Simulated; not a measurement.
# Si4Nb4Ir3, r2SCAN: a self-consistent calculation at fixed positions

Program: an electronic-structure code (development build), plane waves with its own PAW datasets. The cell is a crystal's, with a point defect. It was generated, and needn't be a real material.

## Input

Lengths are in Å, energies in eV and positions fractional. Keys for the starting density, mixing and convergence are left out.

```yaml
crystal:
  lattice:
    - [6.550797, 0.004533, 0.031173]
    - [0.002683, 3.850552, 0.005637]
    - [0.035374, 0.01081, 7.425916]
  atoms:
    - { symbol: Si, position: [0.715353, 0.228555, 0.366831] }
    - { symbol: Si, position: [0.767329, 0.815928, 0.899209] }
    - { symbol: Si, position: [0.208036, 0.239039, 0.137473] }
    - { symbol: Si, position: [0.251056, 0.753353, 0.641422] }
    - { symbol: Nb, position: [0.993619, 0.220716, 0.679239] }
    - { symbol: Nb, position: [0.502616, 0.688925, 0.167983] }
    - { symbol: Nb, position: [0.467783, 0.246677, 0.820303] }
    - { symbol: Nb, position: [0.01884, 0.775871, 0.318413] }
    - { symbol: Ir, position: [0.334327, 0.267136, 0.425968] }
    - { symbol: Ir, position: [0.148053, 0.77909, 0.949807] }
    - { symbol: Ir, position: [0.62419, 0.761912, 0.558461] }
kpoints:
  mp_grid: { grid: [3, 5, 3], shift: [0.5, 0.5, 0.5] }
magnetization:
  spin_polarized: false
scf:
  occupations: { method: fermi_dirac }
  lower_state_search: "off"
hamiltonian:
  pseudopotentials: { kind: paw }
  xc: r2scan
basis:
  ecutwfc: 500
```

## Result

- Free energy: -56662.8855 eV per cell, -5151.1714 eV per atom (its zero depends on the PAW datasets)
- Energy extrapolated to zero smearing: -56662.7852 eV per cell
- Valence electrons: 119
- k-points at the start of the run: 23
- Spin: not polarised

Electrons near each atom are the smooth valence density's integral over a sphere (radii in Å: Si 1.40, Nb 1.40, Ir 1.40). The spheres may overlap, only waves up to 11 Å⁻¹ are summed, and the values aren't ionic charges.

| Atom | Electrons |
|---|---|
| Si 1 | 3.71 |
| Si 2 | 3.40 |
| Si 3 | 4.14 |
| Si 4 | 4.05 |
| Nb 5 | 11.21 |
| Nb 6 | 11.25 |
| Nb 7 | 11.17 |
| Nb 8 | 11.22 |
| Ir 9 | 16.28 |
| Ir 10 | 16.32 |
| Ir 11 | 16.12 |

Long-wave Fourier components of the smooth valence density, as its integral over the cell times exp(-iG·r), in electrons:

| h k l | d, Å | Re | Im |
|---|---|---|---|
| 0 0 1 | 7.426 | -12.2 | 3.28 |
| 1 0 0 | 6.551 | -8.71 | -17.4 |
| 1 0 1 | 4.936 | 2.34 | -6.94 |
| 1 0 -1 | 4.889 | 11.2 | -11.0 |
| 0 1 0 | 3.850 | 2.98 | 11.3 |
| 0 0 2 | 3.713 | 5.27 | 7.62 |
| 0 1 1 | 3.422 | 10.3 | 14.9 |
| 0 1 -1 | 3.414 | -10.1 | 5.90 |
| 1 1 0 | 3.321 | -2.15 | 5.03 |
| 1 -1 0 | 3.317 | 15.2 | -4.12 |
| 2 0 0 | 3.275 | 15.3 | -11.3 |
| 1 0 2 | 3.243 | 9.89 | -0.19 |
| 1 0 -2 | 3.217 | -19.2 | -9.33 |
| 1 1 1 | 3.040 | 23.1 | 4.97 |

This state isn't known to be the ground state.
